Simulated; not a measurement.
# Nd2Pb6, r2SCAN: a self-consistent calculation at fixed positions

Program: an electronic-structure code (development build), plane waves with its own PAW datasets. The cell is strained, with displaced atoms. It was generated, and needn't be a real material.

## Input

Lengths are in Å, energies in eV and positions fractional. Keys for the starting density, mixing and convergence are left out.

```yaml
crystal:
  lattice:
    - [10.17944, 0.123521, 0.118723]
    - [0.06176, 5.108416, 0.076687]
    - [0.059361, 0.076687, 4.912305]
  atoms:
    - { symbol: Nd, position: [0.032756, 0.932548, 0.904876] }
    - { symbol: Nd, position: [0.533836, 0.952782, 0.955943] }
    - { symbol: Pb, position: [0.002873, 0.384849, 0.48891] }
    - { symbol: Pb, position: [0.50549, 0.555081, 0.476301] }
    - { symbol: Pb, position: [0.230519, 0.963939, 0.480379] }
    - { symbol: Pb, position: [0.745571, 0.959398, 0.490875] }
    - { symbol: Pb, position: [0.276499, 0.48254, 0.963281] }
    - { symbol: Pb, position: [0.770106, 0.473445, 0.035459] }
kpoints:
  mp_grid: { grid: [2, 4, 4], shift: [0.0, 0.0, 0.0] }
magnetization:
  spin_polarized: false
scf:
  occupations: { method: fermi_dirac }
  lower_state_search: standard
hamiltonian:
  pseudopotentials: { kind: paw }
  xc: r2scan
basis:
  ecutwfc: 500
```

## Result

- Free energy: -86212.2729 eV per cell, -10776.5341 eV per atom (its zero depends on the PAW datasets)
- Energy extrapolated to zero smearing: -86211.9204 eV per cell
- Valence electrons: 112
- k-points at the start of the run: 20
- Spin: not polarised

Electrons near each atom are the smooth valence density's integral over a sphere (radii in Å: Nd 1.40, Pb 1.40). The spheres may overlap, only waves up to 11 Å⁻¹ are summed, and the values aren't ionic charges.

| Atom | Electrons |
|---|---|
| Nd 1 | 11.55 |
| Nd 2 | 11.50 |
| Pb 3 | 12.06 |
| Pb 4 | 12.06 |
| Pb 5 | 12.10 |
| Pb 6 | 12.05 |
| Pb 7 | 11.99 |
| Pb 8 | 12.00 |

Long-wave Fourier components of the smooth valence density, as the integral over the cell of the density times exp(-iG·r), in electrons:

| h k l | d, Å | Re | Im |
|---|---|---|---|
| 1 0 0 | 10.175 | 0.74 | 0.47 |
| 0 1 0 | 5.106 | 0.30 | 5.97 |
| 2 0 0 | 5.088 | -1.86 | -6.53 |
| 0 0 1 | 4.910 | -3.90 | 4.26 |
| 1 1 0 | 4.607 | 3.25 | -9.20 |
| 1 -1 0 | 4.521 | 2.70 | 9.04 |
| 1 0 1 | 4.463 | 1.77 | 2.85 |
| 1 0 -1 | 4.382 | -7.11 | -2.61 |
| 2 1 0 | 3.647 | 1.96 | -12.6 |
| 0 1 1 | 3.594 | -8.35 | 7.48 |
| 2 0 1 | 3.575 | -1.70 | 8.38 |
| 2 -1 0 | 3.562 | -5.32 | -13.2 |
| 2 0 -1 | 3.493 | -6.03 | -2.84 |
| 0 1 -1 | 3.487 | -4.01 | -4.90 |

This state isn't known to be the ground state. Spin polarisation was switched off, and a magnetic state may lie much lower.
